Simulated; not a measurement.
# S8O8, r2SCAN: a self-consistent calculation at fixed positions

Program: an electronic-structure code (development build), plane waves with its own PAW datasets. The cell is a known structure type with other elements put in, then strained and with its atoms displaced. It was generated, and needn't be a real material.

## Input

Lengths are in Å, energies in eV and positions fractional. Keys for the starting density, mixing and convergence are left out.

```yaml
crystal:
  lattice:
    - [8.353498, -0.045671, -0.120454]
    - [-0.028525, 5.059836, 0.022731]
    - [-0.097097, 0.029337, 6.595647]
  atoms:
    - { symbol: S, position: [0.434913, 0.75119, 0.187789] }
    - { symbol: S, position: [0.05648, 0.260267, 0.707776] }
    - { symbol: S, position: [0.943291, 0.762652, 0.303392] }
    - { symbol: S, position: [0.549601, 0.247951, 0.802416] }
    - { symbol: O, position: [0.325327, 0.75992, 0.037013] }
    - { symbol: O, position: [0.182958, 0.235499, 0.53721] }
    - { symbol: O, position: [0.813616, 0.742149, 0.455746] }
    - { symbol: O, position: [0.675739, 0.253663, 0.960053] }
    - { symbol: O, position: [0.086066, 0.740133, 0.408692] }
    - { symbol: O, position: [0.412736, 0.253639, 0.906906] }
    - { symbol: O, position: [0.5846, 0.757084, 0.09163] }
    - { symbol: O, position: [0.913494, 0.248704, 0.584745] }
    - { symbol: S, position: [0.180429, 0.255514, 0.156056] }
    - { symbol: S, position: [0.318315, 0.741932, 0.660019] }
    - { symbol: S, position: [0.678815, 0.251541, 0.333945] }
    - { symbol: S, position: [0.817119, 0.750397, 0.836009] }
kpoints:
  mp_grid: { grid: [2, 4, 3], shift: [0.5, 0.0, 0.5] }
magnetization:
  spin_polarized: false
scf:
  occupations: { method: fermi_dirac, width: 0.0674 }
  lower_state_search: "off"
hamiltonian:
  pseudopotentials: { kind: paw }
  xc: r2scan
basis:
  ecutwfc: 500
```

## Result

- Free energy: -11767.9932 eV per cell, -735.4996 eV per atom (its zero depends on the PAW datasets)
- Energy extrapolated to zero smearing: -11767.8532 eV per cell
- Valence electrons: 96
- k-points at the start of the run: 12
- Spin: not polarised

Electrons near each atom are the smooth valence density's integral over a sphere (radii in Å: S 1.32, O 0.95). The spheres may overlap, only waves up to 11 Å⁻¹ are summed, and the values aren't ionic charges.

| Atom | Electrons |
|---|---|
| S 1 | 8.47 |
| S 2 | 7.18 |
| S 3 | 7.82 |
| S 4 | 8.12 |
| O 5 | 6.08 |
| O 6 | 5.68 |
| O 7 | 5.78 |
| O 8 | 5.85 |
| O 9 | 6.02 |
| O 10 | 6.06 |
| O 11 | 5.95 |
| O 12 | 5.92 |
| S 13 | 4.81 |
| S 14 | 4.78 |
| S 15 | 4.76 |
| S 16 | 4.78 |

Long-wave Fourier components of the smooth valence density, as its integral over the cell times exp(-iG·r), in electrons:

| h k l | d, Å | Re | Im |
|---|---|---|---|
| 1 0 0 | 8.350 | -0.69 | -0.47 |
| 0 0 1 | 6.593 | 0.59 | -0.07 |
| 1 0 -1 | 5.250 | -26.0 | -0.11 |
| 1 0 1 | 5.103 | -25.0 | -0.72 |
| 1 -1 0 | 4.348 | -0.07 | -0.15 |
| 1 1 0 | 4.306 | -0.55 | -0.28 |
| 2 0 0 | 4.175 | -2.56 | 0.34 |
| 0 1 1 | 4.031 | 16.6 | -0.49 |
| 0 1 -1 | 3.997 | -15.9 | 0.31 |
| 1 -1 -1 | 3.668 | -4.07 | 0.17 |
| 1 1 -1 | 3.618 | 3.72 | 0.05 |
| 1 1 1 | 3.593 | 3.45 | -0.23 |
| 1 -1 1 | 3.593 | -3.76 | 0.75 |
| 2 0 -1 | 3.575 | 7.33 | -0.17 |

This state isn't known to be the ground state.
